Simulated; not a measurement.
# GdPd, r2SCAN: a self-consistent calculation at fixed positions

Program: an electronic-structure code (development build), plane waves with its own PAW datasets. The cell is a known structure type with other elements put in, then strained and with its atoms displaced. It was generated, and needn't be a real material.

## Input

Lengths are in Å, energies in eV and positions fractional. Keys for the starting density, mixing and convergence are left out.

```yaml
crystal:
  lattice:
    - [3.444479, -0.001979, 0.058874]
    - [-0.001979, 3.515349, 0.084771]
    - [0.058874, 0.084771, 3.537514]
  atoms:
    - { symbol: Gd, position: [0.867387, 0.996562, 0.028977] }
    - { symbol: Pd, position: [0.389523, 0.459486, 0.511819] }
kpoints:
  mp_grid: { grid: [5, 5, 5], shift: [0.0, 0.0, 0.0] }
magnetization:
  spin_polarized: true
scf:
  occupations: { method: fermi_dirac }
hamiltonian:
  pseudopotentials: { kind: paw }
  xc: r2scan
basis:
  ecutwfc: 500
```

## Result

- Free energy: -16333.5004 eV per cell, -8166.7502 eV per atom (its zero depends on the PAW datasets)
- Energy extrapolated to zero smearing: -16333.4763 eV per cell
- Valence electrons: 36
- k-points at the start of the run: 63
- Spin: collinear
- Total spin moment of the cell: about 7.6 μB

Electrons near each atom are the smooth valence density's integral over a sphere (radii in Å: Gd 1.40, Pd 1.40). The spheres may overlap, only waves up to 11 Å⁻¹ are summed, and the values aren't ionic charges. The spin moments are the program's own, from other spheres that don't overlap.

| Atom | Electrons | Spin moment, μB |
|---|---|---|
| Gd 1 | 15.76 | 7.14 |
| Pd 2 | 17.38 | 0.05 |

Long-wave Fourier components of the smooth valence density, as its integral over the cell times exp(-iG·r), in electrons:

| h k l | d, Å | Re | Im |
|---|---|---|---|
| 0 0 1 | 3.533 | -1.51 | -1.17 |
| 0 1 0 | 3.512 | -0.93 | -3.06 |
| 1 0 0 | 3.443 | -2.17 | 0.29 |
| 0 1 1 | 2.553 | 18.7 | 0.39 |
| 1 0 1 | 2.509 | 15.0 | 11.0 |
| 1 -1 0 | 2.462 | 14.6 | 10.3 |
| 1 1 0 | 2.456 | 11.2 | 14.3 |
| 0 1 -1 | 2.433 | 17.3 | 4.79 |
| 1 0 -1 | 2.425 | 11.3 | 13.7 |
| 1 1 1 | 2.073 | 0.46 | -1.61 |
| 1 -1 -1 | 2.029 | -2.85 | 1.94 |
| 1 -1 1 | 2.011 | -1.54 | 1.26 |
| 1 1 -1 | 1.964 | -0.46 | -0.59 |
| 0 0 2 | 1.766 | 10.8 | -2.72 |

This state isn't known to be the ground state.
